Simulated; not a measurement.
# O6Sr2GdRe, PBE: a self-consistent calculation at fixed positions

Program: an electronic-structure code (development build), plane waves with its own PAW datasets. The cell is disordered. It was generated, and needn't be a real material.

## Input

Lengths are in Å, energies in eV and positions fractional. Keys for the starting density, mixing and convergence are left out.

```yaml
crystal:
  lattice:
    - [5.009149, -0.370828, -0.050206]
    - [0.1865, 5.360389, -0.250945]
    - [0.480849, 0.946383, 5.572216]
  atoms:
    - { symbol: O, position: [0.450975, 0.189395, 0.404009] }
    - { symbol: O, position: [0.233579, 0.436378, 0.696742] }
    - { symbol: O, position: [0.397564, 0.504587, 0.35978] }
    - { symbol: O, position: [0.513329, 0.275947, 0.673297] }
    - { symbol: O, position: [0.826923, 0.957614, 0.457287] }
    - { symbol: O, position: [0.520445, 0.786221, 0.426616] }
    - { symbol: Sr, position: [0.905462, 0.412995, 0.392847] }
    - { symbol: Sr, position: [0.701434, 0.691356, 0.831511] }
    - { symbol: Gd, position: [0.202014, 0.9116, 0.117002] }
    - { symbol: Re, position: [0.72193, 0.172401, 0.99739] }
kpoints:
  mp_grid: { grid: [4, 4, 3], shift: [0.0, 0.0, 0.0] }
magnetization:
  spin_polarized: false
scf:
  occupations: { method: tetrahedron }
  lower_state_search: "off"
hamiltonian:
  pseudopotentials: { kind: paw }
  xc: pbe
basis:
  ecutwfc: 420
```

## Result

- Free energy: -30669.3272 eV per cell, -3066.9327 eV per atom (its zero depends on the PAW datasets)
- Valence electrons: 89
- k-points at the start of the run: 26
- Spin: not polarised

Electrons near each atom are the smooth valence density's integral over a sphere (radii in Å: O 0.95, Sr 1.40, Gd 1.40, Re 1.40). The spheres may overlap, only waves up to 11 Å⁻¹ are summed, and the values aren't ionic charges.

| Atom | Electrons |
|---|---|
| O 1 | 5.44 |
| O 2 | 5.43 |
| O 3 | 5.51 |
| O 4 | 5.52 |
| O 5 | 5.49 |
| O 6 | 5.46 |
| Sr 7 | 8.26 |
| Sr 8 | 8.27 |
| Gd 9 | 15.94 |
| Re 10 | 13.55 |

Long-wave Fourier components of the smooth valence density, as its integral over the cell times exp(-iG·r), in electrons:

| h k l | d, Å | Re | Im |
|---|---|---|---|
| 0 0 1 | 5.616 | -1.35 | -9.13 |
| 0 1 0 | 5.322 | 6.40 | -5.69 |
| 1 0 0 | 5.008 | -11.0 | 4.74 |
| 0 1 1 | 4.133 | 18.1 | -8.21 |
| 1 0 1 | 3.870 | -1.74 | -2.53 |
| 1 -1 0 | 3.736 | -4.43 | -2.72 |
| 0 1 -1 | 3.640 | 9.02 | 11.3 |
| 1 0 -1 | 3.618 | 14.8 | 4.47 |
| 1 1 0 | 3.565 | 9.08 | 4.98 |
| 1 1 1 | 3.209 | 4.00 | -15.8 |
| 1 -1 -1 | 3.167 | -4.24 | -17.4 |
| 1 -1 1 | 3.057 | -13.6 | -2.39 |
| 1 1 -1 | 2.844 | 20.7 | 2.71 |
| 0 0 2 | 2.808 | 8.79 | 5.47 |

This state isn't known to be the ground state.
